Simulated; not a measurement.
# PRh2B2Eu, HSE06: a self-consistent calculation at fixed positions

Program: an electronic-structure code (development build), plane waves with its own PAW datasets. The cell is a known structure type with other elements put in, at an estimated volume. It was generated, and needn't be a real material.

## Input

Lengths are in Å, energies in eV and positions fractional. Keys for the starting density, mixing and convergence are left out.

```yaml
crystal:
  lattice:
    - [0.0, 3.98552629, 0.0]
    - [3.98552629, 0.0, 0.0]
    - [1.99276265, 1.99276265, -5.27669918]
  atoms:
    - { symbol: P, position: [0.0, 0.0, 0.0] }
    - { symbol: Rh, position: [0.75, 0.25, 0.5], spin: 1.0 }
    - { symbol: Rh, position: [0.25, 0.75, 0.5], spin: 1.0 }
    - { symbol: B, position: [0.14772, 0.14772, 0.70456] }
    - { symbol: B, position: [0.85228, 0.85228, 0.29544] }
    - { symbol: Eu, position: [0.5, 0.5, 0.0], spin: 7.0 }
kpoints:
  mp_grid: { grid: [3, 3, 2], shift: [0, 0, 0] }
magnetization:
  spin_polarized: true
scf:
  occupations: { method: fermi_dirac, width: 0.0698 }
hamiltonian:
  pseudopotentials: { kind: paw }
  xc: hse06
basis:
  ecutwfc: 420
```

## Result

The hybrid ran on the mesh above. Its free energy and density were then corrected to a 5×5×4 mesh, by adding the change that a PBE run showed between the two meshes.

- Free energy: -22646.2045 eV per cell, -3774.3674 eV per atom (its zero depends on the PAW datasets)
- Valence electrons: 62
- k-points at the start of the run: 8
- Spin: collinear
- Total spin moment of the cell: about 7.1 μB

Electrons near each atom are the smooth valence density's integral over a sphere (radii in Å: P 1.39, Rh 1.40, B 1.15, Eu 1.40). The spheres may overlap, only waves up to 11 Å⁻¹ are summed, and the values aren't ionic charges. The spin moments are the program's own, from other spheres that don't overlap.

| Atom | Electrons | Spin moment, μB |
|---|---|---|
| P 1 | 5.94 | -0.01 |
| Rh 2 | 16.44 | -0.01 |
| Rh 3 | 16.44 | -0.01 |
| B 4 | 3.40 | 0.00 |
| B 5 | 3.40 | 0.00 |
| Eu 6 | 14.95 | 6.73 |

Long-wave Fourier components of the smooth valence density, as its integral over the cell times exp(-iG·r), in electrons:

| h k l | d, Å | Re | Im |
|---|---|---|---|
| 0 0 1 | 5.277 | -13.1 | 0.00 |
| 0 1 0 | 3.728 | -6.68 | 0.00 |
| 0 1 1 | 3.728 | -6.68 | 0.00 |
| 1 0 0 | 3.728 | -6.68 | 0.00 |
| 1 0 1 | 3.728 | -6.68 | 0.00 |
| 1 1 1 | 2.818 | -6.94 | 0.00 |
| 1 -1 0 | 2.818 | -6.95 | 0.00 |
| 0 0 2 | 2.638 | 27.0 | 0.00 |
| 0 1 2 | 2.637 | -9.34 | 0.00 |
| 1 0 2 | 2.637 | -9.34 | 0.00 |
| 0 1 -1 | 2.637 | -9.35 | 0.00 |
| 1 0 -1 | 2.637 | -9.35 | 0.00 |
| 1 1 2 | 2.486 | 26.6 | 0.00 |
| 1 1 0 | 2.486 | 26.6 | 0.00 |

This state isn't known to be the ground state.
